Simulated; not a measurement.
# Ce2Ag2Ge2, a composed functional +U: a self-consistent calculation at fixed positions

Program: an electronic-structure code (development build), plane waves with its own PAW datasets. The cell is strained, with displaced atoms. It was generated, and needn't be a real material.

## Input

Lengths are in Å, energies in eV and positions fractional. Keys for the starting density, mixing and convergence are left out.

```yaml
crystal:
  lattice:
    - [2.351539, 3.914024, -0.060585]
    - [-2.167126, 3.807553, -0.060451]
    - [-0.000228, -0.118576, 7.301151]
  atoms:
    - { symbol: Ce, position: [0.011751, 0.997561, 0.2515] }
    - { symbol: Ce, position: [0.992878, 0.997512, 0.75368] }
    - { symbol: Ag, position: [0.343411, 0.325097, 0.005425] }
    - { symbol: Ag, position: [0.668327, 0.66364, 0.507843] }
    - { symbol: Ge, position: [0.318599, 0.339198, 0.459666] }
    - { symbol: Ge, position: [0.667517, 0.664684, 0.954866] }
kpoints:
  mp_grid: { grid: [5, 5, 3], shift: [0.5, 0.5, 0.5] }
magnetization:
  spin_polarized: false
scf:
  occupations: { method: fermi_dirac }
hamiltonian:
  pseudopotentials: { kind: paw }
  xc:
    exchange: { pbe: { weight: 1.0, kappa: 1.294, mu: 0.2778 } }
    correlation: pbe
  hubbard:
    projectors: all-electron-ortho-atomic
    sites: [{ species: Ce, l: f, u_eff: 6.86 }]
basis:
  ecutwfc: 420
```

## Result

- Free energy: -37234.0277 eV per cell, -6205.6713 eV per atom (its zero depends on the PAW datasets)
- Energy extrapolated to zero smearing: -37233.8811 eV per cell
- Valence electrons: 90
- k-points at the start of the run: 38
- Spin: not polarised

Electrons near each atom are the smooth valence density's integral over a sphere (radii in Å: Ce 1.40, Ag 1.40, Ge 1.40). The spheres may overlap, only waves up to 11 Å⁻¹ are summed, and the values aren't ionic charges.

| Atom | Electrons |
|---|---|
| Ce 1 | 9.32 |
| Ce 2 | 9.33 |
| Ag 3 | 18.30 |
| Ag 4 | 18.30 |
| Ge 5 | 13.12 |
| Ge 6 | 13.13 |

Eigenvalues of the Hubbard occupation matrices (for one spin):

- Ce 1 4f: 0.00 0.00 0.01 0.01 0.01 0.01 0.42
- Ce 2 4f: 0.00 0.00 0.01 0.01 0.01 0.01 0.41

Long-wave Fourier components of the smooth valence density, as its integral over the cell times exp(-iG·r), in electrons:

| h k l | d, Å | Re | Im |
|---|---|---|---|
| 0 0 1 | 7.298 | 0.04 | 0.64 |
| 1 0 0 | 3.979 | -12.4 | -0.08 |
| 1 1 0 | 3.856 | -13.0 | -0.34 |
| 0 1 0 | 3.818 | -12.9 | -0.17 |
| 0 0 2 | 3.649 | 34.9 | 9.09 |
| 1 0 -1 | 3.517 | 5.16 | -5.22 |
| 1 0 1 | 3.471 | -8.21 | -6.02 |
| 1 1 -1 | 3.455 | -4.41 | 6.96 |
| 0 1 -1 | 3.407 | 6.91 | -6.59 |
| 1 1 1 | 3.365 | 5.74 | 6.62 |
| 0 1 1 | 3.360 | -4.53 | -7.00 |
| 1 0 -2 | 2.711 | -26.7 | 3.01 |
| 1 1 -2 | 2.694 | -27.0 | 3.69 |
| 1 0 2 | 2.669 | -26.0 | -3.04 |

This state isn't known to be the ground state.
